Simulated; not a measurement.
# O7In2Ge2, r2SCAN: a self-consistent calculation at fixed positions

Program: an electronic-structure code (development build), plane waves with its own PAW datasets. The cell is strained, with displaced atoms. It was generated, and needn't be a real material.

## Input

Lengths are in Å, energies in eV and positions fractional. Keys for the starting density, mixing and convergence are left out.

```yaml
crystal:
  lattice:
    - [-3.288761, -0.028171, 4.301565]
    - [0.960807, -4.781065, -0.012884]
    - [3.235388, 0.040219, 4.261229]
  atoms:
    - { symbol: O, position: [0.986629, 0.982901, 0.020523] }
    - { symbol: O, position: [0.580067, 0.796549, 0.404548] }
    - { symbol: O, position: [0.383458, 0.225311, 0.598076] }
    - { symbol: O, position: [0.931099, 0.293521, 0.386249] }
    - { symbol: O, position: [0.418836, 0.711218, 0.92463] }
    - { symbol: O, position: [0.069416, 0.695482, 0.61247] }
    - { symbol: O, position: [0.605701, 0.299279, 0.088016] }
    - { symbol: In, position: [0.320241, 0.481582, 0.322322] }
    - { symbol: In, position: [0.70782, 0.555442, 0.658806] }
    - { symbol: Ge, position: [0.774838, 0.11162, 0.25145] }
    - { symbol: Ge, position: [0.231547, 0.907485, 0.773966] }
kpoints:
  mp_grid: { grid: [4, 4, 4], shift: [0.0, 0.5, 0.5] }
magnetization:
  spin_polarized: false
scf:
  occupations: { method: fermi_dirac }
  lower_state_search: "off"
hamiltonian:
  pseudopotentials: { kind: paw }
  xc: r2scan
basis:
  ecutwfc: 500
```

## Result

- Free energy: -23808.9965 eV per cell, -2164.4542 eV per atom (its zero depends on the PAW datasets)
- Energy extrapolated to zero smearing: -23808.9965 eV per cell
- Valence electrons: 96
- k-points at the start of the run: 32
- Spin: not polarised

Electrons near each atom are the smooth valence density's integral over a sphere (radii in Å: O 0.95, In 1.40, Ge 1.40). The spheres may overlap, only waves up to 11 Å⁻¹ are summed, and the values aren't ionic charges.

| Atom | Electrons |
|---|---|
| O 1 | 5.99 |
| O 2 | 5.91 |
| O 3 | 5.91 |
| O 4 | 6.06 |
| O 5 | 5.82 |
| O 6 | 5.90 |
| O 7 | 5.86 |
| In 8 | 11.84 |
| In 9 | 11.80 |
| Ge 10 | 16.47 |
| Ge 11 | 15.32 |

Long-wave Fourier components of the smooth valence density, as its integral over the cell times exp(-iG·r), in electrons:

| h k l | d, Å | Re | Im |
|---|---|---|---|
| 1 0 0 | 5.160 | -6.53 | 0.70 |
| 0 0 1 | 5.103 | -10.6 | -1.81 |
| 0 1 0 | 4.791 | 0.68 | 1.51 |
| 1 0 1 | 4.281 | 16.5 | -0.34 |
| 1 -1 0 | 3.812 | -1.49 | 0.85 |
| 0 1 1 | 3.781 | -8.65 | 1.26 |
| 1 1 0 | 3.272 | 21.7 | -1.68 |
| 0 1 -1 | 3.262 | 31.6 | 0.20 |
| 1 0 -1 | 3.205 | -14.5 | -1.60 |
| 1 -1 1 | 3.197 | 32.6 | -0.12 |
| 1 1 1 | 3.188 | 36.2 | -5.45 |
| 1 -1 -1 | 2.928 | -32.2 | -2.59 |
| 2 0 1 | 2.619 | 12.7 | -3.00 |
| 1 0 2 | 2.596 | 8.44 | -1.02 |

This state isn't known to be the ground state.
